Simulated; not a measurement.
# Tl2Au2P2Se6, PBE: a self-consistent calculation at fixed positions

Program: an electronic-structure code (development build), plane waves with its own PAW datasets. The cell is disordered. It was generated, and needn't be a real material.

## Input

Lengths are in Å, energies in eV and positions fractional. Keys for the starting density, mixing and convergence are left out.

```yaml
crystal:
  lattice:
    - [6.95232, 0.441686, -0.688764]
    - [-0.70349, 6.849446, -0.44097]
    - [0.836909, 0.673414, 7.125526]
  atoms:
    - { symbol: Tl, position: [0.674192, 0.972034, 0.84966] }
    - { symbol: Tl, position: [0.449809, 0.540114, 0.941919] }
    - { symbol: Au, position: [0.737349, 0.731271, 0.253733] }
    - { symbol: Au, position: [0.938738, 0.640369, 0.64605] }
    - { symbol: P, position: [0.366774, 0.369673, 0.557451] }
    - { symbol: P, position: [0.692074, 0.168936, 0.438795] }
    - { symbol: Se, position: [0.175554, 0.896047, 0.922867] }
    - { symbol: Se, position: [0.37363, 0.163618, 0.188977] }
    - { symbol: Se, position: [0.007496, 0.290964, 0.903908] }
    - { symbol: Se, position: [0.068441, 0.065175, 0.557974] }
    - { symbol: Se, position: [0.244054, 0.766719, 0.317569] }
    - { symbol: Se, position: [0.0268, 0.394128, 0.296724] }
kpoints:
  mp_grid: { grid: [3, 3, 3], shift: [0.0, 0.0, 0.5] }
magnetization:
  spin_polarized: false
scf:
  occupations: { method: cold, width: 0.2845 }
  lower_state_search: "off"
hamiltonian:
  pseudopotentials: { kind: paw }
  xc: pbe
basis:
  ecutwfc: 420
```

## Result

- Free energy: -83505.8967 eV per cell, -6958.8247 eV per atom (its zero depends on the PAW datasets)
- Energy extrapolated to zero smearing: -83505.8946 eV per cell
- Valence electrons: 170
- k-points at the start of the run: 14
- Spin: not polarised

Electrons near each atom are the smooth valence density's integral over a sphere (radii in Å: Tl 1.40, Au 1.40, P 1.39, Se 1.40). The spheres may overlap, only waves up to 11 Å⁻¹ are summed, and the values aren't ionic charges.

| Atom | Electrons |
|---|---|
| Tl 1 | 11.13 |
| Tl 2 | 11.15 |
| Au 3 | 17.55 |
| Au 4 | 17.57 |
| P 5 | 3.84 |
| P 6 | 3.84 |
| Se 7 | 14.66 |
| Se 8 | 14.66 |
| Se 9 | 14.65 |
| Se 10 | 14.63 |
| Se 11 | 14.59 |
| Se 12 | 14.61 |

Long-wave Fourier components of the smooth valence density, as its integral over the cell times exp(-iG·r), in electrons:

| h k l | d, Å | Re | Im |
|---|---|---|---|
| 0 0 1 | 7.203 | 5.33 | -11.1 |
| 1 0 0 | 6.995 | 33.9 | -16.5 |
| 0 1 0 | 6.895 | 5.38 | 10.5 |
| 1 0 1 | 5.081 | -28.3 | 10.5 |
| 0 1 1 | 5.027 | 6.27 | 1.54 |
| 1 -1 0 | 4.993 | 5.54 | -5.65 |
| 1 0 -1 | 4.957 | -11.2 | -21.6 |
| 0 1 -1 | 4.935 | 1.15 | -12.3 |
| 1 1 0 | 4.832 | -17.7 | -14.4 |
| 1 -1 1 | 4.111 | -2.87 | 13.5 |
| 1 -1 -1 | 4.096 | 3.78 | 7.13 |
| 1 1 1 | 4.069 | -1.18 | 12.0 |
| 1 1 -1 | 3.958 | 9.45 | -25.2 |
| 0 0 2 | 3.601 | -16.5 | 21.4 |

This state isn't known to be the ground state.
